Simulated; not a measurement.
# Sn2PrHf2, a composed functional: a self-consistent calculation at fixed positions

Program: an electronic-structure code (development build), plane waves with its own PAW datasets. The cell is a known structure type with other elements put in, at an estimated volume. It was generated, and needn't be a real material.

## Input

Lengths are in Å, energies in eV and positions fractional. Keys for the starting density, mixing and convergence are left out.

```yaml
crystal:
  lattice:
    - [0.0, 4.748274, 0.0]
    - [4.748274, 0.0, 0.0]
    - [2.374137, 2.374137, -5.430121]
  atoms:
    - { symbol: Sn, position: [0.375, 0.375, 0.25] }
    - { symbol: Sn, position: [0.625, 0.625, 0.75] }
    - { symbol: Pr, position: [0.0, 0.0, 0.0] }
    - { symbol: Hf, position: [0.75, 0.25, 0.5] }
    - { symbol: Hf, position: [0.25, 0.75, 0.5] }
kpoints:
  mp_grid: { grid: [3, 3, 2], shift: [0, 0, 0] }
magnetization:
  spin_polarized: false
scf:
  occupations: { method: fermi_dirac, width: 0.1079 }
hamiltonian:
  pseudopotentials: { kind: paw }
  xc:
    exchange: pbe
    correlation: pbe
    exx: { coeff: 0.146, omega: 0.147 }
basis:
  ecutwfc: 420
```

## Result

The hybrid ran on the mesh above. Its free energy and density were then corrected to a 4×4×4 mesh, by adding the change that a PBE run showed between the two meshes.

- Free energy: -50431.3336 eV per cell, -10086.2667 eV per atom (its zero depends on the PAW datasets)
- Valence electrons: 93
- k-points at the start of the run: 8
- Spin: not polarised

Electrons near each atom are the smooth valence density's integral over a sphere (radii in Å: Sn 1.40, Pr 1.40, Hf 1.40). The spheres may overlap, only waves up to 11 Å⁻¹ are summed, and the values aren't ionic charges.

| Atom | Electrons |
|---|---|
| Sn 1 | 12.70 |
| Sn 2 | 12.70 |
| Pr 3 | 10.30 |
| Hf 4 | 24.08 |
| Hf 5 | 24.08 |

Long-wave Fourier components of the smooth valence density, as its integral over the cell times exp(-iG·r), in electrons:

| h k l | d, Å | Re | Im |
|---|---|---|---|
| 0 0 1 | 5.430 | -35.6 | 0.00 |
| 0 1 0 | 4.351 | -6.62 | 0.00 |
| 0 1 1 | 4.351 | -6.61 | 0.00 |
| 1 0 0 | 4.351 | -6.62 | 0.00 |
| 1 0 1 | 4.351 | -6.61 | 0.00 |
| 1 1 1 | 3.357 | -12.8 | 0.00 |
| 1 -1 0 | 3.357 | -12.8 | 0.00 |
| 0 1 2 | 2.879 | 16.4 | 0.00 |
| 0 1 -1 | 2.879 | 16.4 | 0.00 |
| 1 0 2 | 2.879 | 16.4 | 0.00 |
| 1 0 -1 | 2.879 | 16.4 | 0.00 |
| 1 1 0 | 2.856 | 38.6 | 0.00 |
| 1 1 2 | 2.856 | 38.6 | 0.00 |
| 1 -1 1 | 2.856 | 38.6 | 0.00 |

This state isn't known to be the ground state.
